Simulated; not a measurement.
# RhF6Cs2, a composed functional: a self-consistent calculation at fixed positions

Program: an electronic-structure code (development build), plane waves with its own PAW datasets. The cell is a known structure type with other elements put in, then strained and with its atoms displaced. It was generated, and needn't be a real material.

## Input

Lengths are in Å, energies in eV and positions fractional. Keys for the starting density, mixing and convergence are left out.

```yaml
crystal:
  lattice:
    - [0.150351, 4.405215, 4.373955]
    - [4.529258, -0.007762, 4.532068]
    - [4.498445, 4.532514, 0.023051]
  atoms:
    - { symbol: Rh, position: [0.032634, 0.988482, 0.982519] }
    - { symbol: F, position: [0.735495, 0.235485, 0.24242] }
    - { symbol: F, position: [0.20292, 0.815326, 0.250383] }
    - { symbol: F, position: [0.17756, 0.804473, 0.78311] }
    - { symbol: F, position: [0.771645, 0.222177, 0.746898] }
    - { symbol: F, position: [0.258388, 0.239859, 0.781501] }
    - { symbol: F, position: [0.736823, 0.774801, 0.216065] }
    - { symbol: Cs, position: [0.234101, 0.275534, 0.283701] }
    - { symbol: Cs, position: [0.712902, 0.79232, 0.759016] }
kpoints:
  mp_grid: { grid: [4, 4, 4], shift: [0.5, 0.5, 0.0] }
magnetization:
  spin_polarized: false
scf:
  occupations: { method: fermi_dirac }
  lower_state_search: "off"
hamiltonian:
  pseudopotentials: { kind: paw }
  xc: { exchange: { pbe: 0.32, slater: 0.68 }, correlation: pbe }
basis:
  ecutwfc: 420
```

## Result

- Free energy: -22066.4256 eV per cell, -2451.8251 eV per atom (its zero depends on the PAW datasets)
- Energy extrapolated to zero smearing: -22066.3078 eV per cell
- Valence electrons: 77
- k-points at the start of the run: 32
- Spin: not polarised

Electrons near each atom are the smooth valence density's integral over a sphere (radii in Å: Rh 1.40, F 0.96, Cs 1.40). The spheres may overlap, only waves up to 11 Å⁻¹ are summed, and the values aren't ionic charges.

| Atom | Electrons |
|---|---|
| Rh 1 | 16.36 |
| F 2 | 6.55 |
| F 3 | 6.58 |
| F 4 | 6.74 |
| F 5 | 6.56 |
| F 6 | 6.56 |
| F 7 | 6.54 |
| Cs 8 | 6.67 |
| Cs 9 | 6.68 |

Long-wave Fourier components of the smooth valence density, as the integral over the cell of the density times exp(-iG·r), in electrons:

| h k l | d, Å | Re | Im |
|---|---|---|---|
| 0 1 0 | 5.214 | 22.5 | -0.12 |
| 1 1 1 | 5.202 | 13.9 | -0.34 |
| 0 0 1 | 5.165 | 17.1 | 1.43 |
| 1 0 0 | 4.971 | 16.8 | -1.88 |
| 1 0 1 | 4.470 | 14.9 | 0.00 |
| 1 1 0 | 4.437 | 14.9 | 0.50 |
| 0 1 1 | 4.435 | 16.1 | 6.57 |
| 1 2 1 | 3.204 | 5.93 | -2.20 |
| 0 1 -1 | 3.199 | 7.36 | 0.49 |
| 1 1 2 | 3.193 | 5.79 | -0.89 |
| 1 -1 0 | 3.105 | 8.16 | -5.74 |
| 2 1 1 | 3.101 | 5.34 | 0.70 |
| 1 0 -1 | 3.074 | 5.99 | -4.38 |
| 1 0 2 | 2.725 | 14.1 | 0.02 |

This state isn't known to be the ground state.
